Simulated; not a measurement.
# F6CdTi, a composed functional: a self-consistent calculation at fixed positions

Program: an electronic-structure code (development build), plane waves with its own PAW datasets. The cell is a known structure type with other elements put in, at an estimated volume. It was generated, and needn't be a real material.

## Input

Lengths are in Å, energies in eV and positions fractional. Keys for the starting density, mixing and convergence are left out.

```yaml
crystal:
  lattice:
    - [5.12326928, 0.0, 0.0]
    - [-2.56163464, 4.43688408, 0.0]
    - [0.0, -2.95791943, 4.60171601]
  atoms:
    - { symbol: F, position: [0.421, 0.23, 0.249] }
    - { symbol: F, position: [0.019, 0.44, 0.249] }
    - { symbol: F, position: [0.809, 0.828, 0.249] }
    - { symbol: F, position: [0.579, 0.77, 0.751] }
    - { symbol: F, position: [0.981, 0.56, 0.751] }
    - { symbol: F, position: [0.191, 0.172, 0.751] }
    - { symbol: Cd, position: [0.5, 0.0, 0.5] }
    - { symbol: Ti, position: [0.0, 0.0, 0.0] }
kpoints:
  mp_grid: { grid: [4, 5, 4], shift: [0.0, 0.5, 0.0] }
magnetization:
  spin_polarized: false
scf:
  occupations: { method: fermi_dirac }
  lower_state_search: "off"
hamiltonian:
  pseudopotentials: { kind: paw }
  xc: { exchange: { slater: 0.31, rpbe: 0.69 }, correlation: lyp }
basis:
  ecutwfc: 420
```

## Result

- Free energy: -15505.2539 eV per cell, -1938.1567 eV per atom (its zero depends on the PAW datasets)
- Energy extrapolated to zero smearing: -15505.2539 eV per cell
- Valence electrons: 74
- k-points at the start of the run: 42
- Spin: not polarised

Electrons near each atom are the smooth valence density's integral over a sphere (radii in Å: F 0.96, Cd 1.40, Ti 1.40). The spheres may overlap, only waves up to 11 Å⁻¹ are summed, and the values aren't ionic charges.

| Atom | Electrons |
|---|---|
| F 1 | 6.67 |
| F 2 | 6.67 |
| F 3 | 6.67 |
| F 4 | 6.67 |
| F 5 | 6.67 |
| F 6 | 6.67 |
| Cd 7 | 18.40 |
| Ti 8 | 11.51 |

Long-wave Fourier components of the smooth valence density, as its integral over the cell times exp(-iG·r), in electrons:

| h k l | d, Å | Re | Im |
|---|---|---|---|
| 0 0 1 | 4.602 | -7.08 | 0.00 |
| 1 0 0 | 4.224 | -1.24 | 0.00 |
| 1 -1 0 | 4.224 | -1.24 | 0.00 |
| 0 1 -1 | 4.224 | -1.24 | 0.00 |
| 1 0 -1 | 3.732 | 19.1 | 0.00 |
| 1 -1 1 | 3.732 | 19.1 | 0.00 |
| 0 1 0 | 3.732 | 19.1 | 0.00 |
| 0 1 -2 | 2.724 | 22.6 | 0.00 |
| 1 0 1 | 2.724 | 22.6 | 0.00 |
| 1 -1 -1 | 2.724 | 22.6 | 0.00 |
| 1 1 -1 | 2.562 | 5.03 | 0.00 |
| 1 -2 1 | 2.562 | 5.03 | 0.00 |
| 2 -1 0 | 2.562 | 5.03 | 0.00 |
| 1 0 -2 | 2.344 | -9.91 | 0.00 |

This state isn't known to be the ground state.
